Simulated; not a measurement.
# CaK2C2O6, r2SCAN: a self-consistent calculation at fixed positions

Program: an electronic-structure code (development build), plane waves with its own PAW datasets. The cell matches entry 9000391 of the Crystallography Open Database, at 1.003 times its volume per atom.

## Input

Lengths are in Å, energies in eV and positions fractional. Keys for the starting density, mixing and convergence are left out.

```yaml
crystal:
  lattice:
    - [2.692393, 4.663355, 0.0]
    - [-2.692393, 4.663355, 0.0]
    - [0.0, -3.108904, 6.045374]
  atoms:
    - { symbol: Ca, position: [0.0, 0.0, 0.0] }
    - { symbol: K, position: [0.213, 0.213, 0.639] }
    - { symbol: K, position: [0.787, 0.787, 0.361] }
    - { symbol: C, position: [0.586, 0.586, 0.758] }
    - { symbol: C, position: [0.414, 0.414, 0.242] }
    - { symbol: O, position: [0.724, 0.31, 0.758] }
    - { symbol: O, position: [0.724, 0.724, 0.758] }
    - { symbol: O, position: [0.31, 0.724, 0.758] }
    - { symbol: O, position: [0.276, 0.69, 0.242] }
    - { symbol: O, position: [0.69, 0.276, 0.242] }
    - { symbol: O, position: [0.276, 0.276, 0.242] }
kpoints:
  mp_grid: { grid: [4, 4, 3], shift: [0.0, 0.0, 0.5] }
magnetization:
  spin_polarized: false
scf:
  occupations: { method: fermi_dirac }
  lower_state_search: "off"
hamiltonian:
  pseudopotentials: { kind: paw }
  xc: r2scan
basis:
  ecutwfc: 500
```

## Result

- Free energy: -8829.7688 eV per cell, -802.7063 eV per atom (its zero depends on the PAW datasets)
- Energy extrapolated to zero smearing: -8829.7688 eV per cell
- Valence electrons: 72
- k-points at the start of the run: 17
- Spin: not polarised

Electrons near each atom are the smooth valence density's integral over a sphere (radii in Å: Ca 1.40, K 1.40, C 1.06, O 0.95). The spheres may overlap, only waves up to 11 Å⁻¹ are summed, and the values aren't ionic charges.

| Atom | Electrons |
|---|---|
| Ca 1 | 8.53 |
| K 2 | 7.86 |
| K 3 | 7.86 |
| C 4 | 5.94 |
| C 5 | 5.94 |
| O 6 | 5.99 |
| O 7 | 5.99 |
| O 8 | 5.99 |
| O 9 | 5.99 |
| O 10 | 5.99 |
| O 11 | 5.99 |

Long-wave Fourier components of the smooth valence density, as its integral over the cell times exp(-iG·r), in electrons:

| h k l | d, Å | Re | Im |
|---|---|---|---|
| 0 0 1 | 6.045 | 0.61 | 0.00 |
| 1 1 -1 | 4.516 | -1.83 | 0.00 |
| 0 1 0 | 4.516 | -1.83 | 0.00 |
| 1 0 0 | 4.516 | -1.83 | 0.00 |
| 0 1 -1 | 4.147 | 8.66 | 0.00 |
| 1 0 -1 | 4.147 | 8.66 | 0.00 |
| 1 1 0 | 4.147 | 8.66 | 0.00 |
| 1 1 -2 | 3.251 | -0.12 | 0.00 |
| 0 1 1 | 3.251 | -0.12 | 0.00 |
| 1 0 1 | 3.251 | -0.12 | 0.00 |
| 0 0 2 | 3.023 | -27.5 | 0.00 |
| 0 1 -2 | 2.863 | 24.7 | 0.00 |
| 1 0 -2 | 2.863 | 24.7 | 0.00 |
| 1 1 1 | 2.863 | 24.7 | 0.00 |

This state isn't known to be the ground state.
